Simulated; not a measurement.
# RbZn4As3, r2SCAN: a self-consistent calculation at fixed positions

Program: an electronic-structure code (development build), plane waves with its own PAW datasets. The cell is strained, with displaced atoms. It was generated, and needn't be a real material.

## Input

Lengths are in Å, energies in eV and positions fractional. Keys for the starting density, mixing and convergence are left out.

```yaml
crystal:
  lattice:
    - [4.254864, -0.033024, 0.055322]
    - [-0.033024, 4.269321, -0.057243]
    - [0.137331, -0.142098, 9.993451]
  atoms:
    - { symbol: Rb, position: [0.979925, 0.014134, 0.499163] }
    - { symbol: Zn, position: [0.007545, 0.487446, 0.160873] }
    - { symbol: Zn, position: [0.521583, 0.990718, 0.175683] }
    - { symbol: Zn, position: [0.996828, 0.546878, 0.839663] }
    - { symbol: Zn, position: [0.504518, 0.953901, 0.82937] }
    - { symbol: As, position: [0.514787, 0.494912, 0.278778] }
    - { symbol: As, position: [0.524854, 0.520899, 0.715868] }
    - { symbol: As, position: [0.027871, 0.020907, 0.012259] }
kpoints:
  mp_grid: { grid: [4, 4, 2], shift: [0.0, 0.0, 0.5] }
magnetization:
  spin_polarized: false
scf:
  occupations: { method: fermi_dirac, width: 0.0545 }
  lower_state_search: "off"
hamiltonian:
  pseudopotentials: { kind: paw }
  xc: r2scan
basis:
  ecutwfc: 500
```

## Result

- Free energy: -31176.4206 eV per cell, -3897.0526 eV per atom (its zero depends on the PAW datasets)
- Energy extrapolated to zero smearing: -31176.4164 eV per cell
- Valence electrons: 102
- k-points at the start of the run: 16
- Spin: not polarised

Electrons near each atom are the smooth valence density's integral over a sphere (radii in Å: Rb 1.40, Zn 1.40, As 1.40). The spheres may overlap, only waves up to 11 Å⁻¹ are summed, and the values aren't ionic charges.

| Atom | Electrons |
|---|---|
| Rb 1 | 7.46 |
| Zn 2 | 11.36 |
| Zn 3 | 11.37 |
| Zn 4 | 11.27 |
| Zn 5 | 11.40 |
| As 6 | 14.36 |
| As 7 | 14.39 |
| As 8 | 14.21 |

Long-wave Fourier components of the smooth valence density, as its integral over the cell times exp(-iG·r), in electrons:

| h k l | d, Å | Re | Im |
|---|---|---|---|
| 0 0 1 | 9.988 | 23.5 | -1.45 |
| 0 0 2 | 4.994 | -25.1 | -2.30 |
| 0 1 0 | 4.268 | -6.51 | 4.57 |
| 1 0 0 | 4.253 | -6.47 | 3.00 |
| 0 1 -1 | 3.964 | 16.5 | 2.19 |
| 1 0 1 | 3.951 | 11.6 | -3.47 |
| 0 1 1 | 3.886 | 2.65 | 0.42 |
| 1 0 -1 | 3.877 | 12.5 | -2.07 |
| 0 0 3 | 3.329 | -17.4 | -1.04 |
| 0 1 -2 | 3.289 | 36.6 | -4.59 |
| 1 0 2 | 3.281 | 37.2 | -5.74 |
| 0 1 2 | 3.201 | 27.7 | -5.82 |
| 1 0 -2 | 3.197 | 36.0 | -3.12 |
| 1 -1 0 | 3.035 | 1.92 | 1.66 |

This state isn't known to be the ground state.
